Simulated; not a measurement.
# Mn8Sn8Ir8As, PBE +U: a self-consistent calculation at fixed positions

Program: an electronic-structure code (development build), plane waves with its own PAW datasets. The cell is a crystal's, with a point defect. It was generated, and needn't be a real material.

## Input

Lengths are in Å, energies in eV and positions fractional. Keys for the starting density, mixing and convergence are left out.

```yaml
crystal:
  lattice:
    - [0.181108, 6.014242, 6.089954]
    - [6.22306, -0.071285, 6.342347]
    - [5.982354, 0.192794, -6.10164]
  atoms:
    - { symbol: Mn, position: [0.009388, 0.000564, 0.002956] }
    - { symbol: Mn, position: [0.011939, 0.48467, 0.008084] }
    - { symbol: Mn, position: [0.500581, 0.001562, 0.999538] }
    - { symbol: Mn, position: [0.995471, 0.995132, 0.499034] }
    - { symbol: Mn, position: [0.503857, 0.493129, 0.005378] }
    - { symbol: Mn, position: [0.001355, 0.500142, 0.508071] }
    - { symbol: Mn, position: [0.493317, 0.003075, 0.50151] }
    - { symbol: Mn, position: [0.506651, 0.501759, 0.500568] }
    - { symbol: Sn, position: [0.2522, 0.124381, 0.127566] }
    - { symbol: Sn, position: [0.2467, 0.627018, 0.12282] }
    - { symbol: Sn, position: [0.749741, 0.120315, 0.118368] }
    - { symbol: Sn, position: [0.254414, 0.125241, 0.627798] }
    - { symbol: Sn, position: [0.750153, 0.620886, 0.128222] }
    - { symbol: Sn, position: [0.246533, 0.627671, 0.623141] }
    - { symbol: Sn, position: [0.752869, 0.125071, 0.624916] }
    - { symbol: Sn, position: [0.751382, 0.619845, 0.625172] }
    - { symbol: Ir, position: [0.496333, 0.25579, 0.243964] }
    - { symbol: Ir, position: [0.500368, 0.748384, 0.25139] }
    - { symbol: Ir, position: [0.998203, 0.250348, 0.253545] }
    - { symbol: Ir, position: [0.490115, 0.254935, 0.745316] }
    - { symbol: Ir, position: [0.993289, 0.756059, 0.242922] }
    - { symbol: Ir, position: [0.502132, 0.752058, 0.754823] }
    - { symbol: Ir, position: [0.009634, 0.252411, 0.750367] }
    - { symbol: Ir, position: [0.005611, 0.740817, 0.752502] }
    - { symbol: As, position: [0.289284, 0.82722, 0.854996] }
kpoints:
  mp_grid: { grid: [3, 3, 3], shift: [0.0, 0.5, 0.0] }
magnetization:
  spin_polarized: false
scf:
  occupations: { method: fermi_dirac }
  lower_state_search: "off"
hamiltonian:
  pseudopotentials: { kind: paw }
  xc: pbe
  hubbard:
    projectors: all-electron-ortho-atomic
    sites:
      - { species: Ir, l: d, u: 3.32, j: 0.68 }
      - { species: Mn, l: d, u: 2.31, j: 0.6 }
basis:
  ecutwfc: 420
```

## Result

- Free energy: -179673.5108 eV per cell, -7186.9404 eV per atom (its zero depends on the PAW datasets)
- Energy extrapolated to zero smearing: -179672.8020 eV per cell
- Valence electrons: 383
- k-points at the start of the run: 14
- Spin: not polarised

Electrons near each atom are the smooth valence density's integral over a sphere (radii in Å: Mn 1.40, Sn 1.40, Ir 1.40, As 1.40). The spheres may overlap, only waves up to 11 Å⁻¹ are summed, and the values aren't ionic charges.

| Atom | Electrons |
|---|---|
| Mn 1 | 14.32 |
| Mn 2 | 14.26 |
| Mn 3 | 14.36 |
| Mn 4 | 14.39 |
| Mn 5 | 14.46 |
| Mn 6 | 14.30 |
| Mn 7 | 14.26 |
| Mn 8 | 14.25 |
| Sn 9 | 12.62 |
| Sn 10 | 12.63 |
| Sn 11 | 12.61 |
| Sn 12 | 12.68 |
| Sn 13 | 12.61 |
| Sn 14 | 12.65 |
| Sn 15 | 12.53 |
| Sn 16 | 12.65 |
| Ir 17 | 15.95 |
| Ir 18 | 16.01 |
| Ir 19 | 15.96 |
| Ir 20 | 15.97 |
| Ir 21 | 15.97 |
| Ir 22 | 16.32 |
| Ir 23 | 16.01 |
| Ir 24 | 16.04 |
| As 25 | 14.65 |

Eigenvalues of the Hubbard occupation matrices (for one spin):

- Mn 1 3d: 0.39 0.41 0.60 0.79 0.80
- Mn 2 3d: 0.31 0.36 0.67 0.77 0.85
- Mn 3 3d: 0.40 0.44 0.68 0.72 0.76
- Mn 4 3d: 0.39 0.43 0.69 0.74 0.77
- Mn 5 3d: 0.41 0.43 0.69 0.74 0.75
- Mn 6 3d: 0.32 0.43 0.64 0.77 0.81
- Mn 7 3d: 0.30 0.40 0.67 0.75 0.84
- Mn 8 3d: 0.34 0.40 0.66 0.74 0.83
- Ir 17 5d: 0.81 0.81 0.84 0.86 0.86
- Ir 18 5d: 0.81 0.81 0.82 0.86 0.88
- Ir 19 5d: 0.81 0.81 0.85 0.86 0.86
- Ir 20 5d: 0.81 0.81 0.84 0.86 0.87
- Ir 21 5d: 0.80 0.81 0.84 0.87 0.87
- Ir 22 5d: 0.77 0.81 0.82 0.89 0.90
- Ir 23 5d: 0.81 0.81 0.84 0.86 0.87
- Ir 24 5d: 0.80 0.81 0.82 0.87 0.88

Long-wave Fourier components of the smooth valence density, as the integral over the cell of the density times exp(-iG·r), in electrons:

| h k l | d, Å | Re | Im |
|---|---|---|---|
| 0 1 0 | 7.252 | 4.97 | 10.3 |
| 0 0 1 | 7.161 | 9.73 | 10.5 |
| 1 1 0 | 7.145 | 8.03 | -9.76 |
| 1 0 -1 | 6.868 | -15.1 | -7.05 |
| 1 1 -1 | 6.214 | -0.54 | -9.21 |
| 1 0 0 | 6.141 | -2.98 | -15.7 |
| 0 1 1 | 6.098 | -4.27 | 10.2 |
| 0 1 -1 | 4.466 | 12.1 | 1.75 |
| 1 2 0 | 4.441 | 11.2 | 7.83 |
| 1 1 1 | 4.373 | 11.7 | 0.24 |
| 1 -1 -1 | 4.282 | -9.16 | 11.3 |
| 2 1 -1 | 4.276 | -11.3 | -0.25 |
| 1 0 -2 | 4.269 | -10.4 | 8.12 |
| 1 2 -1 | 3.817 | 8.88 | -7.41 |

This state isn't known to be the ground state. Spin polarisation was switched off, and a magnetic state may lie much lower.
